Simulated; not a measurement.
# Sb2Te4Sn, PBE: a self-consistent calculation at fixed positions

Program: an electronic-structure code (development build), plane waves with its own PAW datasets. The cell is strained, with displaced atoms. It was generated, and needn't be a real material.

## Input

Lengths are in Å, energies in eV and positions fractional. Keys for the starting density, mixing and convergence are left out.

```yaml
crystal:
  lattice:
    - [4.243445, -0.000614, -0.01615]
    - [-2.122254, 3.673133, 0.006804]
    - [-2.173984, 1.219851, 13.628067]
  atoms:
    - { symbol: Sb, position: [0.436638, 0.53447, 0.302848] }
    - { symbol: Sb, position: [0.598358, 0.440794, 0.704737] }
    - { symbol: Te, position: [0.085231, 0.868583, 0.44592] }
    - { symbol: Te, position: [0.843201, 0.115539, 0.55356] }
    - { symbol: Sn, position: [0.957144, 0.964921, 0.01642] }
    - { symbol: Te, position: [0.250833, 0.682373, 0.88024] }
    - { symbol: Te, position: [0.598862, 0.191065, 0.14153] }
kpoints:
  mp_grid: { grid: [5, 5, 2], shift: [0.0, 0.0, 0.0] }
magnetization:
  spin_polarized: false
scf:
  occupations: { method: fermi_dirac }
  lower_state_search: "off"
hamiltonian:
  pseudopotentials: { kind: paw }
  xc: pbe
basis:
  ecutwfc: 420
```

## Result

- Free energy: -46911.6282 eV per cell, -6701.6612 eV per atom (its zero depends on the PAW datasets)
- Energy extrapolated to zero smearing: -46911.5786 eV per cell
- Valence electrons: 108
- k-points at the start of the run: 26
- Spin: not polarised

Electrons near each atom are the smooth valence density's integral over a sphere (radii in Å: Sb 1.40, Te 1.40, Sn 1.40). The spheres may overlap, only waves up to 11 Å⁻¹ are summed, and the values aren't ionic charges.

| Atom | Electrons |
|---|---|
| Sb 1 | 12.94 |
| Sb 2 | 12.86 |
| Te 3 | 14.22 |
| Te 4 | 14.19 |
| Sn 5 | 12.18 |
| Te 6 | 14.03 |
| Te 7 | 14.11 |

Long-wave Fourier components of the smooth valence density, as its integral over the cell times exp(-iG·r), in electrons:

| h k l | d, Å | Re | Im |
|---|---|---|---|
| 0 0 1 | 13.620 | -3.47 | -2.66 |
| 0 0 2 | 6.810 | 10.5 | -1.12 |
| 0 0 3 | 4.540 | -3.30 | -0.66 |
| 1 -1 -1 | 3.662 | -7.49 | 4.71 |
| 0 1 0 | 3.658 | 4.67 | 1.10 |
| 1 0 0 | 3.657 | -2.19 | 3.38 |
| 1 0 -1 | 3.620 | -4.06 | -10.7 |
| 0 1 1 | 3.614 | -4.10 | -4.00 |
| 1 -1 0 | 3.613 | 4.94 | -3.40 |
| 1 -1 -2 | 3.465 | 4.65 | 2.94 |
| 0 1 -1 | 3.457 | 3.29 | 8.71 |
| 1 0 1 | 3.450 | -7.03 | 0.53 |
| 0 0 4 | 3.405 | -0.79 | 1.36 |
| 1 0 -2 | 3.360 | 4.43 | -5.87 |

This state isn't known to be the ground state.
